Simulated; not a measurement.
# Ni4O4Cl4, PBE +U: a self-consistent calculation at fixed positions

Program: an electronic-structure code (development build), plane waves with its own PAW datasets. The cell is a known structure type with other elements put in, at an estimated volume. It was generated, and needn't be a real material.

## Input

Lengths are in Å, energies in eV and positions fractional. Keys for the starting density, mixing and convergence are left out.

```yaml
crystal:
  lattice:
    - [3.74048667, 0.0, 0.0]
    - [0.0, 6.25899752, 0.0]
    - [0.0, 0.0, 8.09486714]
  atoms:
    - { symbol: Ni, position: [0.25, 0.125, 0.102] }
    - { symbol: Ni, position: [0.25, 0.625, 0.102] }
    - { symbol: Ni, position: [0.75, 0.375, 0.898] }
    - { symbol: Ni, position: [0.75, 0.875, 0.898] }
    - { symbol: O, position: [0.25, 0.375, 0.965] }
    - { symbol: O, position: [0.25, 0.875, 0.965] }
    - { symbol: O, position: [0.75, 0.125, 0.035] }
    - { symbol: O, position: [0.75, 0.625, 0.035] }
    - { symbol: Cl, position: [0.25, 0.375, 0.32] }
    - { symbol: Cl, position: [0.25, 0.875, 0.32] }
    - { symbol: Cl, position: [0.75, 0.125, 0.68] }
    - { symbol: Cl, position: [0.75, 0.625, 0.68] }
kpoints:
  mp_grid: { grid: [5, 3, 3], shift: [0.0, 0.5, 0.5] }
magnetization:
  spin_polarized: true
scf:
  occupations: { method: fermi_dirac }
hamiltonian:
  pseudopotentials: { kind: paw }
  xc: pbe
  hubbard:
    projectors: all-electron-ortho-atomic
    sites:
      - { species: Ni, l: d, u_eff: 5.42 }
      - { species: O, l: p, u_eff: 0.0 }
    v: [{ species: [Ni, O], l: [d, p], v: 1.57, r_cut: 2.301 }]
basis:
  ecutwfc: 420
```

## Result

- Free energy: -29937.5338 eV per cell, -2494.7945 eV per atom (its zero depends on the PAW datasets)
- Energy extrapolated to zero smearing: -29937.4791 eV per cell
- Valence electrons: 124
- k-points at the start of the run: 12
- Spin: collinear
- Total spin moment of the cell: about 4.0 μB

Electrons near each atom are the smooth valence density's integral over a sphere (radii in Å: Ni 1.38, O 0.95, Cl 1.28). The spheres may overlap, only waves up to 11 Å⁻¹ are summed, and the values aren't ionic charges. The spin moments are the program's own, from other spheres that don't overlap.

| Atom | Electrons | Spin moment, μB |
|---|---|---|
| Ni 1 | 18.19 | 1.18 |
| Ni 2 | 18.19 | 1.18 |
| Ni 3 | 18.19 | 1.18 |
| Ni 4 | 18.19 | 1.18 |
| O 5 | 5.67 | -0.09 |
| O 6 | 5.67 | -0.09 |
| O 7 | 5.67 | -0.09 |
| O 8 | 5.67 | -0.09 |
| Cl 9 | 6.15 | -0.12 |
| Cl 10 | 6.15 | -0.12 |
| Cl 11 | 6.15 | -0.12 |
| Cl 12 | 6.15 | -0.12 |

Long-wave Fourier components of the smooth valence density, as its integral over the cell times exp(-iG·r), in electrons:

| h k l | d, Å | Re | Im |
|---|---|---|---|
| 0 0 1 | 8.095 | 66.3 | 0.00 |
| 0 0 2 | 4.047 | 23.1 | 0.00 |
| 1 0 1 | 3.396 | -44.2 | 0.00 |
| 1 0 -1 | 3.396 | 44.2 | 0.00 |
| 0 2 1 | 2.919 | -23.2 | 0.00 |
| 0 2 -1 | 2.919 | 23.2 | 0.00 |
| 1 0 2 | 2.747 | -33.2 | 0.00 |
| 1 0 -2 | 2.747 | 33.2 | 0.00 |
| 0 0 3 | 2.698 | 6.74 | 0.00 |
| 0 2 2 | 2.476 | -60.7 | 0.00 |
| 0 2 -2 | 2.476 | 60.7 | 0.00 |
| 1 2 0 | 2.400 | -23.6 | 0.00 |
| 1 -2 0 | 2.400 | 23.6 | 0.00 |
| 1 2 1 | 2.301 | -26.9 | 0.00 |

This state isn't known to be the ground state.
